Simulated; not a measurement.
# HoSe, a composed functional: a self-consistent calculation at fixed positions

Program: an electronic-structure code (development build), plane waves with its own PAW datasets. The cell is a known structure type with other elements put in, at an estimated volume. It was generated, and needn't be a real material.

## Input

Lengths are in Å, energies in eV and positions fractional. Keys for the starting density, mixing and convergence are left out.

```yaml
crystal:
  lattice:
    - [0.0, 2.89228, 2.89228]
    - [2.89228, 0.0, 2.89228]
    - [2.89228, 2.89228, 0.0]
  atoms:
    - { symbol: Ho, position: [0.0, 0.0, 0.0], spin: 4.0 }
    - { symbol: Se, position: [0.5, 0.5, 0.5] }
kpoints:
  mp_grid: { grid: [5, 5, 5], shift: [0, 0, 0] }
magnetization:
  spin_polarized: true
scf:
  occupations: { method: fermi_dirac }
hamiltonian:
  pseudopotentials: { kind: paw }
  xc: { preset: r2scan0, exx: 0.192 }
basis:
  ecutwfc: 500
```

## Result

- Free energy: -16810.7023 eV per cell, -8405.3512 eV per atom (its zero depends on the PAW datasets)
- Energy extrapolated to zero smearing: -16810.6934 eV per cell
- Valence electrons: 37
- k-points at the start of the run: 10
- Spin: collinear
- Total spin moment of the cell: about 4.2 μB

Electrons near each atom are the smooth valence density's integral over a sphere (radii in Å: Ho 1.40, Se 1.40). The spheres may overlap, only waves up to 11 Å⁻¹ are summed, and the values aren't ionic charges. The spin moments are the program's own, from other spheres that don't overlap.

| Atom | Electrons | Spin moment, μB |
|---|---|---|
| Ho 1 | 18.69 | 4.09 |
| Se 2 | 15.23 | -0.01 |

Long-wave Fourier components of the smooth valence density, as its integral over the cell times exp(-iG·r), in electrons:

| h k l | d, Å | Re | Im |
|---|---|---|---|
| 0 0 1 | 3.340 | 2.65 | 0.00 |
| 0 1 0 | 3.340 | 2.65 | 0.00 |
| 1 0 0 | 3.340 | 2.65 | 0.00 |
| 1 1 1 | 3.340 | 2.65 | 0.00 |
| 0 1 1 | 2.892 | 23.7 | 0.00 |
| 1 0 1 | 2.892 | 23.7 | 0.00 |
| 1 1 0 | 2.892 | 23.7 | 0.00 |
| 0 1 -1 | 2.045 | 17.5 | 0.00 |
| 1 0 -1 | 2.045 | 17.5 | 0.00 |
| 1 1 2 | 2.045 | 17.5 | 0.00 |
| 1 2 1 | 2.045 | 17.5 | 0.00 |
| 1 -1 0 | 2.045 | 17.5 | 0.00 |
| 2 1 1 | 2.045 | 17.4 | 0.00 |
| 0 1 2 | 1.744 | 1.05 | 0.00 |

This state isn't known to be the ground state. A hybrid can settle in a wrong state on a partly filled d or f shell, so these values are doubtful.
